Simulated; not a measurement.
# HoCl6, revPBE: a self-consistent calculation at fixed positions

Program: an electronic-structure code (development build), plane waves with its own PAW datasets. The system is an isolated atom, molecule or cluster in a periodic box.

## Input

Lengths are in Å, energies in eV and positions fractional. Keys for the starting density, mixing and convergence are left out.

```yaml
crystal:
  lattice:
    - [15.507893, 0.0, 0.0]
    - [0.0, 15.507893, 0.0]
    - [0.0, 0.0, 15.507893]
  atoms:
    - { symbol: Ho, position: [0.5, 0.5, 0.5] }
    - { symbol: Cl, position: [0.673674431, 0.5, 0.5] }
    - { symbol: Cl, position: [0.5, 0.673674431, 0.5] }
    - { symbol: Cl, position: [0.326325569, 0.5, 0.5] }
    - { symbol: Cl, position: [0.5, 0.326325569, 0.5] }
    - { symbol: Cl, position: [0.5, 0.5, 0.673674431] }
    - { symbol: Cl, position: [0.5, 0.5, 0.326325569] }
kpoints:
  mp_grid: { grid: [1, 1, 1], shift: [0.0, 0.0, 0.0] }
magnetization:
  spin_polarized: false
scf:
  occupations: { method: cold, width: 0.0479 }
  lower_state_search: "off"
hamiltonian:
  pseudopotentials: { kind: paw }
  xc: revpbe
basis:
  ecutwfc: 420
```

## Result

- Free energy: -17823.1138 eV per cell, -2546.1591 eV per atom (its zero depends on the PAW datasets)
- Energy extrapolated to zero smearing: -17823.1250 eV per cell
- Valence electrons: 63
- k-points at the start of the run: 1
- Spin: not polarised

Electrons near each atom are the smooth valence density's integral over a sphere (radii in Å: Ho 1.40, Cl 1.28). The spheres may overlap, only waves up to 11 Å⁻¹ are summed, and the values aren't ionic charges.

| Atom | Electrons |
|---|---|
| Ho 1 | 18.76 |
| Cl 2 | 6.01 |
| Cl 3 | 6.01 |
| Cl 4 | 6.01 |
| Cl 5 | 6.01 |
| Cl 6 | 6.01 |
| Cl 7 | 6.01 |

Long-wave Fourier components of the smooth valence density, as its integral over the cell times exp(-iG·r), in electrons:

| h k l | d, Å | Re | Im |
|---|---|---|---|
| 0 0 1 | 15.508 | -54.0 | 0.00 |
| 0 1 0 | 15.508 | -54.0 | 0.00 |
| 1 0 0 | 15.508 | -54.0 | 0.00 |
| 0 1 1 | 10.966 | 45.5 | 0.00 |
| 0 1 -1 | 10.966 | 45.5 | 0.00 |
| 1 0 1 | 10.966 | 45.5 | 0.00 |
| 1 0 -1 | 10.966 | 45.5 | 0.00 |
| 1 1 0 | 10.966 | 45.5 | 0.00 |
| 1 -1 0 | 10.966 | 45.5 | 0.00 |
| 1 1 1 | 8.954 | -37.4 | 0.00 |
| 1 1 -1 | 8.954 | -37.4 | 0.00 |
| 1 -1 1 | 8.954 | -37.4 | 0.00 |
| 1 -1 -1 | 8.954 | -37.4 | 0.00 |
| 0 0 2 | 7.754 | 37.0 | 0.00 |

This state isn't known to be the ground state.
